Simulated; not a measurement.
# LiCoO2, revPBE +U: a self-consistent calculation at fixed positions

Program: an electronic-structure code (development build), plane waves with its own PAW datasets. The cell is disordered. It was generated, and needn't be a real material.

## Input

Lengths are in Å, energies in eV and positions fractional. Keys for the starting density, mixing and convergence are left out.

```yaml
crystal:
  lattice:
    - [3.639582, 0.431099, 0.073323]
    - [0.182405, 3.079968, -0.030411]
    - [0.277893, -0.326232, 3.239099]
  atoms:
    - { symbol: Li, position: [0.901671, 0.570789, 0.093347] }
    - { symbol: Co, position: [0.13809, 0.039759, 0.543314] }
    - { symbol: O, position: [0.478006, 0.448323, 0.448251] }
    - { symbol: O, position: [0.649734, 0.86002, 0.658267] }
kpoints:
  mp_grid: { grid: [5, 6, 6], shift: [0.0, 0.0, 0.5] }
magnetization:
  spin_polarized: false
scf:
  occupations: { method: fermi_dirac }
  lower_state_search: "off"
hamiltonian:
  pseudopotentials: { kind: paw }
  xc: revpbe
  hubbard: { projectors: atomic, sites: [{ species: Co, l: d, u_eff: 2.23 }] }
basis:
  ecutwfc: 420
```

## Result

- Free energy: -6465.3403 eV per cell, -1616.3351 eV per atom (its zero depends on the PAW datasets)
- Energy extrapolated to zero smearing: -6465.3073 eV per cell
- Valence electrons: 32
- k-points at the start of the run: 90
- Spin: not polarised

Electrons near each atom are the smooth valence density's integral over a sphere (radii in Å: Li 1.40, Co 1.39, O 0.95). The spheres may overlap, only waves up to 11 Å⁻¹ are summed, and the values aren't ionic charges.

| Atom | Electrons |
|---|---|
| Li 1 | 3.70 |
| Co 2 | 17.13 |
| O 3 | 5.59 |
| O 4 | 5.63 |

Eigenvalues of the Hubbard occupation matrices (for one spin):

- Co 2 3d: 0.56 0.75 0.87 0.93 0.97

Long-wave Fourier components of the smooth valence density, as its integral over the cell times exp(-iG·r), in electrons:

| h k l | d, Å | Re | Im |
|---|---|---|---|
| 1 0 0 | 3.585 | 2.92 | -5.98 |
| 0 0 1 | 3.229 | -17.5 | 4.72 |
| 0 1 0 | 3.014 | 9.27 | -0.36 |
| 1 1 0 | 2.555 | 2.99 | -8.66 |
| 1 0 1 | 2.547 | -1.09 | 8.64 |
| 0 1 -1 | 2.353 | -7.87 | -3.91 |
| 1 0 -1 | 2.275 | -1.49 | 7.02 |
| 1 -1 0 | 2.120 | 11.5 | -4.81 |
| 0 1 1 | 2.079 | -10.0 | 8.59 |
| 1 1 -1 | 2.027 | -8.69 | 8.19 |
| 1 1 1 | 1.981 | -3.73 | 5.21 |
| 1 -1 1 | 1.912 | -12.5 | 5.36 |
| 2 0 0 | 1.793 | 0.60 | -9.09 |
| 2 1 0 | 1.686 | -4.93 | -11.8 |

This state isn't known to be the ground state.
